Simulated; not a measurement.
# Na6Al2P4, PBE: a self-consistent calculation at fixed positions

Program: an electronic-structure code (development build), plane waves with its own PAW datasets. The cell is a slab in vacuum. It was generated, and needn't be a real material.

## Input

Lengths are in Å, energies in eV and positions fractional. Keys for the starting density, mixing and convergence are left out.

```yaml
crystal:
  lattice:
    - [6.015169, 0.0, 0.0]
    - [-0.512502, 6.695129, 0.0]
    - [0.0, 0.0, 19.69291838]
  atoms:
    - { symbol: Na, position: [0.004362, 0.759361, 0.50271753] }
    - { symbol: Na, position: [0.511008, 0.761887, 0.4944567] }
    - { symbol: Al, position: [0.978081, 0.233772, 0.50332789] }
    - { symbol: Al, position: [0.503859, 0.233744, 0.48842463] }
    - { symbol: P, position: [0.801147, 0.46257, 0.57170435] }
    - { symbol: P, position: [0.698426, 0.015318, 0.43687215] }
    - { symbol: P, position: [0.263669, 0.426569, 0.43453371] }
    - { symbol: P, position: [0.20798, 0.039932, 0.56688251] }
    - { symbol: Na, position: [0.257825, 0.100946, 0.36650344] }
    - { symbol: Na, position: [0.232529, 0.431206, 0.63349656] }
    - { symbol: Na, position: [0.73496, 0.031564, 0.62406747] }
    - { symbol: Na, position: [0.761844, 0.424261, 0.37680611] }
kpoints:
  mp_grid: { grid: [3, 3, 1], shift: [0.0, 0.5, 0.0] }
magnetization:
  spin_polarized: false
scf:
  occupations: { method: fermi_dirac }
hamiltonian:
  pseudopotentials: { kind: paw }
  xc: pbe
basis:
  ecutwfc: 420
```

## Result

- Free energy: -13018.9327 eV per cell, -1084.9111 eV per atom (its zero depends on the PAW datasets)
- Energy extrapolated to zero smearing: -13018.9294 eV per cell
- Valence electrons: 80
- k-points at the start of the run: 5
- Spin: not polarised

Electrons near each atom are the smooth valence density's integral over a sphere (radii in Å: Na 1.40, Al 1.40, P 1.39). The spheres may overlap, only waves up to 11 Å⁻¹ are summed, and the values aren't ionic charges.

| Atom | Electrons |
|---|---|
| Na 1 | 8.47 |
| Na 2 | 8.54 |
| Al 3 | 2.32 |
| Al 4 | 2.36 |
| P 5 | 4.42 |
| P 6 | 4.67 |
| P 7 | 4.58 |
| P 8 | 4.51 |
| Na 9 | 8.30 |
| Na 10 | 8.19 |
| Na 11 | 8.18 |
| Na 12 | 8.20 |

Long-wave Fourier components of the smooth valence density, as the integral over the cell of the density times exp(-iG·r), in electrons:

| h k l | d, Å | Re | Im |
|---|---|---|---|
| 0 0 1 | 19.693 | -66.3 | 0.04 |
| 0 0 2 | 9.847 | 33.6 | 0.12 |
| 0 1 0 | 6.695 | 1.84 | -5.95 |
| 0 0 3 | 6.564 | -1.22 | -0.55 |
| 0 1 1 | 6.339 | -4.41 | 1.15 |
| 0 1 -1 | 6.339 | 0.62 | 1.03 |
| 1 0 0 | 5.998 | 1.05 | 0.32 |
| 1 0 1 | 5.737 | -1.10 | 1.33 |
| 1 0 -1 | 5.737 | -0.57 | -3.38 |
| 0 1 2 | 5.537 | 5.43 | 9.44 |
| 0 1 -2 | 5.537 | -1.47 | 11.2 |
| 1 0 2 | 5.122 | 0.62 | -1.72 |
| 1 0 -2 | 5.122 | 0.02 | 6.20 |
| 0 0 4 | 4.923 | -14.0 | 1.11 |

This state isn't known to be the ground state.
